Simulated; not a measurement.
# NS2I6Sb, PBEsol with spin-orbit coupling: a self-consistent calculation at fixed positions

Program: an electronic-structure code (development build), plane waves with its own PAW datasets. The cell is a known structure type with other elements put in, at an estimated volume. It was generated, and needn't be a real material.

## Input

Lengths are in Å, energies in eV and positions fractional. Keys for the starting density, mixing and convergence are left out.

```yaml
crystal:
  lattice:
    - [0.0, 0.0, 7.965848]
    - [5.238643, -4.493324, 3.982924]
    - [5.238643, 4.493324, -3.982924]
  atoms:
    - { symbol: "N", position: [0.0, 0.5, 0.5] }
    - { symbol: S, position: [0.1834, 0.3166, 0.6834] }
    - { symbol: S, position: [0.8166, 0.6834, 0.3166] }
    - { symbol: I, position: [0.2947, 0.7053, 0.2947] }
    - { symbol: I, position: [0.7053, 0.2947, 0.7053] }
    - { symbol: Sb, position: [0.0, 0.0, 0.0] }
    - { symbol: I, position: [0.2389, 0.1778, 0.1778] }
    - { symbol: I, position: [0.2389, 0.8222, 0.8222] }
    - { symbol: I, position: [0.7611, 0.1778, 0.1778] }
    - { symbol: I, position: [0.7611, 0.8222, 0.8222] }
kpoints:
  mp_grid: { grid: [3, 3, 3], shift: [0.0, 0.0, 0.0] }
magnetization:
  noncollinear: true
  spin_orbit: true
scf:
  occupations: { method: methfessel_paxton, width: 0.2262 }
hamiltonian:
  pseudopotentials: { kind: paw_fr }
  xc: pbesol
basis:
  ecutwfc: 420
```

## Result

- Free energy: -53167.2102 eV per cell, -5316.7210 eV per atom (its zero depends on the PAW datasets)
- Energy extrapolated to zero smearing: -53167.2241 eV per cell
- Valence electrons: 134
- k-points at the start of the run: 27 (the crystal's symmetry wasn't imposed)
- Spin: spinor wavefunctions, with every site's spin moment under 0.01 μB

Electrons near each atom are the smooth valence density's integral over a sphere (radii in Å: N 1.02, S 1.32, I 1.40, Sb 1.40). The spheres may overlap, only waves up to 11 Å⁻¹ are summed, and the values aren't ionic charges.

| Atom | Electrons |
|---|---|
| N 1 | 4.94 |
| S 2 | 5.35 |
| S 3 | 5.35 |
| I 4 | 15.12 |
| I 5 | 15.12 |
| Sb 6 | 13.35 |
| I 7 | 15.11 |
| I 8 | 15.11 |
| I 9 | 15.11 |
| I 10 | 15.11 |

Long-wave Fourier components of the smooth valence density, as its integral over the cell times exp(-iG·r), in electrons:

| h k l | d, Å | Re | Im |
|---|---|---|---|
| 0 0 1 | 6.821 | 22.7 | 0.00 |
| 0 1 0 | 6.821 | 22.7 | 0.00 |
| 1 0 -1 | 6.341 | 30.3 | 0.00 |
| 1 1 0 | 6.341 | 30.3 | 0.00 |
| 1 0 0 | 5.961 | 16.9 | 0.00 |
| 1 1 -1 | 5.961 | 16.9 | 0.00 |
| 0 1 1 | 5.239 | 18.5 | 0.00 |
| 0 1 -1 | 4.493 | 40.1 | 0.00 |
| 2 1 -1 | 3.983 | -2.99 | 0.00 |
| 1 0 -2 | 3.935 | 8.25 | 0.00 |
| 1 1 1 | 3.935 | 8.25 | 0.00 |
| 1 2 0 | 3.935 | 8.25 | 0.00 |
| 1 -1 -1 | 3.935 | 8.25 | 0.00 |
| 1 0 1 | 3.666 | -7.89 | 0.00 |

This state isn't known to be the ground state.
